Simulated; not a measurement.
# Gd2BaNiO5, LDA: a self-consistent calculation at fixed positions

Program: an electronic-structure code (development build), plane waves with its own PAW datasets. The cell is a slab in vacuum. It was generated, and needn't be a real material.

## Input

Lengths are in Å, energies in eV and positions fractional. Keys for the starting density, mixing and convergence are left out.

```yaml
crystal:
  lattice:
    - [6.787953, 0.0, 0.0]
    - [-2.483459, -5.332626, 0.0]
    - [0.0, 0.0, 15.394546]
  atoms:
    - { symbol: Gd, position: [0.548756, 0.264899, 0.163203], spin: 7.0 }
    - { symbol: Gd, position: [0.618426, 0.809724, 0.018043], spin: -7.0 }
    - { symbol: Ba, position: [0.186222, 0.591513, 0.204445] }
    - { symbol: Ni, position: [0.083937, 0.024498, 0.095581], spin: 2.0 }
    - { symbol: O, position: [0.350847, 0.404391, 0.055873] }
    - { symbol: O, position: [0.345066, 0.918981, 0.053309] }
    - { symbol: O, position: [0.82216, 0.659641, 0.125438] }
    - { symbol: O, position: [0.815403, 0.146174, 0.133434] }
    - { symbol: O, position: [0.180499, 0.074814, 0.214915] }
kpoints:
  mp_grid: { grid: [3, 4, 1], shift: [0.0, 0.5, 0.0] }
magnetization:
  spin_polarized: true
scf:
  occupations: { method: fermi_dirac }
hamiltonian:
  pseudopotentials: { kind: paw }
  xc: lda
basis:
  ecutwfc: 420
```

## Result

- Free energy: -32584.8094 eV per cell, -3620.5344 eV per atom (its zero depends on the PAW datasets)
- Energy extrapolated to zero smearing: -32584.7754 eV per cell
- Valence electrons: 94
- k-points at the start of the run: 6
- Spin: collinear
- Total spin moment of the cell: about 2.0 μB

Electrons near each atom are the smooth valence density's integral over a sphere (radii in Å: Gd 1.40, Ba 1.40, Ni 1.38, O 0.95). The spheres may overlap, only waves up to 11 Å⁻¹ are summed, and the values aren't ionic charges. The spin moments are the program's own, from other spheres that don't overlap.

| Atom | Electrons | Spin moment, μB |
|---|---|---|
| Gd 1 | 15.76 | 6.74 |
| Gd 2 | 15.67 | -6.69 |
| Ba 3 | 7.30 | 0.00 |
| Ni 4 | 17.34 | 1.30 |
| O 5 | 5.48 | 0.06 |
| O 6 | 5.50 | 0.07 |
| O 7 | 5.49 | 0.09 |
| O 8 | 5.49 | 0.09 |
| O 9 | 5.52 | 0.16 |

Long-wave Fourier components of the smooth valence density, as its integral over the cell times exp(-iG·r), in electrons:

| h k l | d, Å | Re | Im |
|---|---|---|---|
| 0 0 1 | 15.395 | 64.7 | -54.7 |
| 0 0 2 | 7.697 | 10.8 | -60.4 |
| 1 0 0 | 6.153 | -7.68 | -4.66 |
| 1 0 1 | 5.714 | -14.6 | -0.30 |
| 1 0 -1 | 5.714 | -1.75 | 1.70 |
| 0 1 0 | 5.333 | 20.1 | -2.71 |
| 1 -1 0 | 5.282 | 16.7 | -7.02 |
| 0 0 3 | 5.131 | -15.7 | -29.7 |
| 0 1 1 | 5.039 | 6.05 | -4.68 |
| 0 1 -1 | 5.039 | 28.5 | 12.8 |
| 1 -1 1 | 4.996 | 2.07 | -5.50 |
| 1 -1 -1 | 4.996 | 28.9 | 6.65 |
| 1 0 2 | 4.806 | -10.7 | 4.66 |
| 1 0 -2 | 4.806 | -6.23 | 7.43 |

A later search on this cell and these settings reached a state 1.7 meV per atom lower, so the state above isn't the ground state.
